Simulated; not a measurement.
# HgCl, PBE: a self-consistent calculation at fixed positions

Program: an electronic-structure code (development build), plane waves with its own PAW datasets. The cell is a known structure type with other elements put in, then strained and with its atoms displaced. It was generated, and needn't be a real material.

## Input

Lengths are in Å, energies in eV and positions fractional. Keys for the starting density, mixing and convergence are left out.

```yaml
crystal:
  lattice:
    - [-2.847881, 3.028118, 0.001908]
    - [2.841495, -0.003968, 3.22175]
    - [2.840728, 3.021393, -0.003042]
  atoms:
    - { symbol: Hg, position: [0.990477, 0.00947, 0.991488] }
    - { symbol: Cl, position: [0.505252, 0.00412, 0.515854] }
kpoints:
  mp_grid: { grid: [5, 6, 5], shift: [0.0, 0.5, 0.5] }
magnetization:
  spin_polarized: false
scf:
  occupations: { method: fermi_dirac }
  lower_state_search: "off"
hamiltonian:
  pseudopotentials: { kind: paw }
  xc: pbe
basis:
  ecutwfc: 420
```

## Result

- Free energy: -14893.4137 eV per cell, -7446.7068 eV per atom (its zero depends on the PAW datasets)
- Energy extrapolated to zero smearing: -14893.3969 eV per cell
- Valence electrons: 27
- k-points at the start of the run: 75
- Spin: not polarised

Electrons near each atom are the smooth valence density's integral over a sphere (radii in Å: Hg 1.40, Cl 1.28). The spheres may overlap, only waves up to 11 Å⁻¹ are summed, and the values aren't ionic charges.

| Atom | Electrons |
|---|---|
| Hg 1 | 18.39 |
| Cl 2 | 6.09 |

Long-wave Fourier components of the smooth valence density, as the integral over the cell of the density times exp(-iG·r), in electrons:

| h k l | d, Å | Re | Im |
|---|---|---|---|
| 1 0 0 | 3.491 | 9.74 | 0.97 |
| 1 -1 0 | 3.488 | 9.67 | 1.69 |
| 0 0 1 | 3.486 | 9.76 | 1.16 |
| 0 1 1 | 3.481 | 9.79 | 0.43 |
| 0 1 0 | 3.224 | 17.0 | -0.89 |
| 1 0 1 | 3.025 | 16.0 | 0.95 |
| 1 -1 -1 | 2.844 | 15.2 | 1.09 |
| 1 -1 1 | 2.206 | 10.7 | 1.36 |
| 1 1 1 | 2.206 | 10.8 | 0.19 |
| 1 0 -1 | 2.135 | 10.3 | 0.17 |
| 1 -2 -1 | 2.131 | 10.2 | 1.28 |
| 2 -1 0 | 2.075 | 9.70 | 1.41 |
| 0 1 2 | 2.070 | 9.75 | 0.04 |
| 1 1 0 | 1.909 | 6.14 | 0.07 |

This state isn't known to be the ground state.
